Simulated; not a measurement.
# Ca4C6Li2H2HoGa2, PBE: a self-consistent calculation at fixed positions

Program: an electronic-structure code (development build), plane waves with its own PAW datasets. The cell is a stack of two films. It was generated, and needn't be a real material.

## Input

Lengths are in Å, energies in eV and positions fractional. Keys for the starting density, mixing and convergence are left out.

```yaml
crystal:
  lattice:
    - [5.375546, -0.012145, 0.005543]
    - [0.008586, -3.825857, 0.009266]
    - [0.011922, -0.028191, 11.510909]
  atoms:
    - { symbol: Ca, position: [0.287661, 0.895039, 0.515934] }
    - { symbol: Ca, position: [0.428425, 0.907489, 0.171279] }
    - { symbol: Ca, position: [0.920442, 0.893472, 0.26766] }
    - { symbol: Ca, position: [0.786275, 0.903975, 0.60919] }
    - { symbol: C, position: [0.739056, 0.392506, 0.14144] }
    - { symbol: C, position: [0.961883, 0.398257, 0.486681] }
    - { symbol: C, position: [0.461117, 0.400124, 0.643666] }
    - { symbol: C, position: [0.231428, 0.397189, 0.294221] }
    - { symbol: C, position: [0.101167, 0.400921, 0.391086] }
    - { symbol: C, position: [0.606728, 0.385168, 0.046622] }
    - { symbol: Li, position: [0.102761, 0.394098, 0.044722] }
    - { symbol: Li, position: [0.605872, 0.391972, 0.38883] }
    - { symbol: H, position: [0.10322, 0.890891, 0.042894] }
    - { symbol: H, position: [0.599354, 0.898773, 0.394172] }
    - { symbol: Ho, position: [0.848683, 0.621151, 0.845524] }
    - { symbol: Ga, position: [0.355819, 0.132942, 0.764998] }
    - { symbol: Ga, position: [0.346842, 0.13183, 0.930277] }
kpoints:
  mp_grid: { grid: [4, 5, 2], shift: [0.5, 0.0, 0.5] }
magnetization:
  spin_polarized: false
scf:
  occupations: { method: fermi_dirac }
  lower_state_search: "off"
hamiltonian:
  pseudopotentials: { kind: paw }
  xc: pbe
basis:
  ecutwfc: 420
```

## Result

- Free energy: -28091.5517 eV per cell, -1652.4442 eV per atom (its zero depends on the PAW datasets)
- Energy extrapolated to zero smearing: -28091.1589 eV per cell
- Valence electrons: 119
- k-points at the start of the run: 20
- Spin: not polarised

Electrons near each atom are the smooth valence density's integral over a sphere (radii in Å: Ca 1.40, C 1.06, Li 1.40, H 0.66, Ho 1.40, Ga 1.40). The spheres may overlap, only waves up to 11 Å⁻¹ are summed, and the values aren't ionic charges.

| Atom | Electrons |
|---|---|
| Ca 1 | 8.68 |
| Ca 2 | 8.70 |
| Ca 3 | 8.67 |
| Ca 4 | 8.64 |
| C 5 | 4.19 |
| C 6 | 4.17 |
| C 7 | 3.64 |
| C 8 | 4.21 |
| C 9 | 4.76 |
| C 10 | 4.15 |
| Li 11 | 3.22 |
| Li 12 | 3.00 |
| H 13 | 0.64 |
| H 14 | 0.68 |
| Ho 15 | 18.91 |
| Ga 16 | 12.99 |
| Ga 17 | 12.73 |

Long-wave Fourier components of the smooth valence density, as its integral over the cell times exp(-iG·r), in electrons:

| h k l | d, Å | Re | Im |
|---|---|---|---|
| 0 0 1 | 11.511 | 7.20 | 12.7 |
| 0 0 2 | 5.755 | -7.33 | 11.8 |
| 1 0 0 | 5.375 | -3.35 | -3.37 |
| 1 0 1 | 4.874 | -7.84 | -2.78 |
| 1 0 -1 | 4.867 | -3.62 | 5.12 |
| 1 0 2 | 3.933 | 0.56 | 5.85 |
| 1 0 -2 | 3.925 | -2.79 | -17.7 |
| 0 0 3 | 3.837 | -17.5 | 10.4 |
| 0 1 0 | 3.826 | 8.09 | -1.01 |
| 0 1 1 | 3.636 | -2.11 | -5.82 |
| 0 1 -1 | 3.625 | -6.33 | -5.25 |
| 0 1 2 | 3.193 | -0.07 | -15.1 |
| 0 1 -2 | 3.179 | -4.73 | 6.76 |
| 1 0 3 | 3.126 | -7.61 | 1.31 |

This state isn't known to be the ground state.
